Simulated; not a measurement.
# O6H14Y2Mg4, a composed functional: a self-consistent calculation at fixed positions

Program: an electronic-structure code (development build), plane waves with its own PAW datasets. The cell is a stack of two films. It was generated, and needn't be a real material.

## Input

Lengths are in Å, energies in eV and positions fractional. Keys for the starting density, mixing and convergence are left out.

```yaml
crystal:
  lattice:
    - [4.038551, 0.04592, 0.074269]
    - [-0.066621, -5.872999, 0.031402]
    - [0.210297, -0.061287, 11.180204]
  atoms:
    - { symbol: O, position: [0.964852, 0.777354, 0.086394] }
    - { symbol: O, position: [0.46226, 0.522478, 0.401821] }
    - { symbol: O, position: [0.969565, 0.408705, 0.221491] }
    - { symbol: O, position: [0.450251, 0.047341, 0.179724] }
    - { symbol: O, position: [0.958707, 0.806764, 0.318946] }
    - { symbol: O, position: [0.46436, 0.420065, 0.047311] }
    - { symbol: H, position: [0.947948, 0.68082, 0.023144] }
    - { symbol: H, position: [0.461329, 0.367134, 0.406023] }
    - { symbol: H, position: [0.970267, 0.342251, 0.29245] }
    - { symbol: H, position: [0.457557, 0.143033, 0.236175] }
    - { symbol: H, position: [0.960967, 0.96616, 0.305435] }
    - { symbol: H, position: [0.45939, 0.981683, 0.42508] }
    - { symbol: "Y", position: [0.965397, 0.15536, 0.061845] }
    - { symbol: "Y", position: [0.462483, 0.662441, 0.206274] }
    - { symbol: H, position: [0.369475, 0.095507, 0.526804] }
    - { symbol: H, position: [0.377724, 0.406007, 0.759793] }
    - { symbol: H, position: [0.266253, 0.593735, 0.52818] }
    - { symbol: H, position: [0.252299, 0.901923, 0.754248] }
    - { symbol: H, position: [0.745372, 0.828137, 0.621444] }
    - { symbol: H, position: [0.749757, 0.130677, 0.84641] }
    - { symbol: H, position: [0.872686, 0.334299, 0.620943] }
    - { symbol: H, position: [0.865374, 0.638719, 0.848438] }
    - { symbol: Mg, position: [0.067479, 0.61431, 0.688892] }
    - { symbol: Mg, position: [0.065204, 0.923482, 0.916972] }
    - { symbol: Mg, position: [0.570437, 0.106213, 0.687381] }
    - { symbol: Mg, position: [0.559237, 0.417405, 0.915115] }
kpoints:
  mp_grid: { grid: [5, 3, 2], shift: [0.0, 0.0, 0.5] }
magnetization:
  spin_polarized: false
scf:
  occupations: { method: fermi_dirac, width: 0.0623 }
  lower_state_search: "off"
hamiltonian:
  pseudopotentials: { kind: paw }
  xc:
    exchange: { pbe: { weight: 1.0, kappa: 1.027, mu: 0.1078 } }
    correlation: pbesol
basis:
  ecutwfc: 420
```

## Result

- Free energy: -18784.9674 eV per cell, -722.4987 eV per atom (its zero depends on the PAW datasets)
- Energy extrapolated to zero smearing: -18784.9357 eV per cell
- Valence electrons: 112
- k-points at the start of the run: 15
- Spin: not polarised

Electrons near each atom are the smooth valence density's integral over a sphere (radii in Å: O 0.95, H 0.66, Y 1.40, Mg 1.40). The spheres may overlap, only waves up to 11 Å⁻¹ are summed, and the values aren't ionic charges.

| Atom | Electrons |
|---|---|
| O 1 | 5.93 |
| O 2 | 5.77 |
| O 3 | 5.91 |
| O 4 | 5.96 |
| O 5 | 5.76 |
| O 6 | 5.85 |
| H 7 | 1.23 |
| H 8 | 1.21 |
| H 9 | 1.31 |
| H 10 | 1.42 |
| H 11 | 1.13 |
| H 12 | 0.43 |
| Y 13 | 9.10 |
| Y 14 | 8.86 |
| H 15 | 0.53 |
| H 16 | 0.66 |
| H 17 | 0.47 |
| H 18 | 0.68 |
| H 19 | 0.61 |
| H 20 | 0.65 |
| H 21 | 0.61 |
| H 22 | 0.67 |
| Mg 23 | 9.02 |
| Mg 24 | 9.55 |
| Mg 25 | 9.03 |
| Mg 26 | 10.87 |

Long-wave Fourier components of the smooth valence density, as its integral over the cell times exp(-iG·r), in electrons:

| h k l | d, Å | Re | Im |
|---|---|---|---|
| 0 0 1 | 11.174 | 25.1 | -9.55 |
| 0 1 0 | 5.872 | -5.40 | 3.70 |
| 0 0 2 | 5.587 | -9.54 | -10.8 |
| 0 1 1 | 5.222 | 9.28 | -1.73 |
| 0 1 -1 | 5.173 | -1.88 | -9.68 |
| 0 1 2 | 4.071 | -3.30 | -12.0 |
| 1 0 0 | 4.036 | -0.01 | -0.56 |
| 0 1 -2 | 4.024 | 3.50 | -2.72 |
| 1 0 1 | 3.842 | 4.71 | 2.07 |
| 1 0 -1 | 3.751 | 7.10 | 1.04 |
| 0 0 3 | 3.725 | 12.7 | 1.42 |
| 1 -1 0 | 3.362 | 3.69 | -14.6 |
| 1 0 2 | 3.331 | 0.64 | -1.63 |
| 1 1 0 | 3.291 | 15.7 | 17.9 |

This state isn't known to be the ground state.
